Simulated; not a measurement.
# NiMo2Si2, PBE: a self-consistent calculation at fixed positions

Program: an electronic-structure code (development build), plane waves with its own PAW datasets. The cell is a known structure type with other elements put in, then strained and with its atoms displaced. It was generated, and needn't be a real material.

## Input

Lengths are in Å, energies in eV and positions fractional. Keys for the starting density, mixing and convergence are left out.

```yaml
crystal:
  lattice:
    - [0.064812, 0.083388, 3.557947]
    - [4.030021, -2.501839, 1.791365]
    - [3.949883, 2.478024, -1.64727]
  atoms:
    - { symbol: Ni, position: [0.979312, 0.003933, 0.995377] }
    - { symbol: Mo, position: [0.497875, 0.694041, 0.688105] }
    - { symbol: Mo, position: [0.528555, 0.265193, 0.324704] }
    - { symbol: Si, position: [0.81351, 0.695984, 0.317185] }
    - { symbol: Si, position: [0.179578, 0.303268, 0.694987] }
kpoints:
  mp_grid: { grid: [6, 4, 4], shift: [0.0, 0.0, 0.5] }
magnetization:
  spin_polarized: false
scf:
  occupations: { method: fermi_dirac }
  lower_state_search: "off"
hamiltonian:
  pseudopotentials: { kind: paw }
  xc: pbe
basis:
  ecutwfc: 420
```

## Result

- Free energy: -17023.3083 eV per cell, -3404.6617 eV per atom (its zero depends on the PAW datasets)
- Energy extrapolated to zero smearing: -17023.2447 eV per cell
- Valence electrons: 54
- k-points at the start of the run: 48
- Spin: not polarised

Electrons near each atom are the smooth valence density's integral over a sphere (radii in Å: Ni 1.38, Mo 1.40, Si 1.40). The spheres may overlap, only waves up to 11 Å⁻¹ are summed, and the values aren't ionic charges.

| Atom | Electrons |
|---|---|
| Ni 1 | 17.93 |
| Mo 2 | 12.65 |
| Mo 3 | 12.56 |
| Si 4 | 4.27 |
| Si 5 | 4.32 |

Long-wave Fourier components of the smooth valence density, as its integral over the cell times exp(-iG·r), in electrons:

| h k l | d, Å | Re | Im |
|---|---|---|---|
| 0 1 0 | 4.286 | 9.57 | -0.97 |
| 0 0 1 | 4.258 | 5.32 | 0.87 |
| 0 1 1 | 3.988 | 3.67 | -1.47 |
| 1 1 0 | 3.291 | 16.7 | 1.67 |
| 1 0 -1 | 3.203 | 16.8 | 1.02 |
| 1 0 0 | 2.974 | -0.69 | 3.07 |
| 1 1 -1 | 2.845 | -0.47 | -0.16 |
| 0 1 -1 | 2.530 | 23.7 | 1.36 |
| 1 1 1 | 2.415 | 21.0 | 1.67 |
| 0 2 1 | 2.361 | 20.1 | 1.65 |
| 1 -1 -1 | 2.355 | 21.5 | -0.13 |
| 1 2 0 | 2.354 | 21.6 | 2.64 |
| 0 1 2 | 2.346 | 21.3 | 0.93 |
| 1 0 -2 | 2.280 | 19.5 | 0.84 |

This state isn't known to be the ground state.
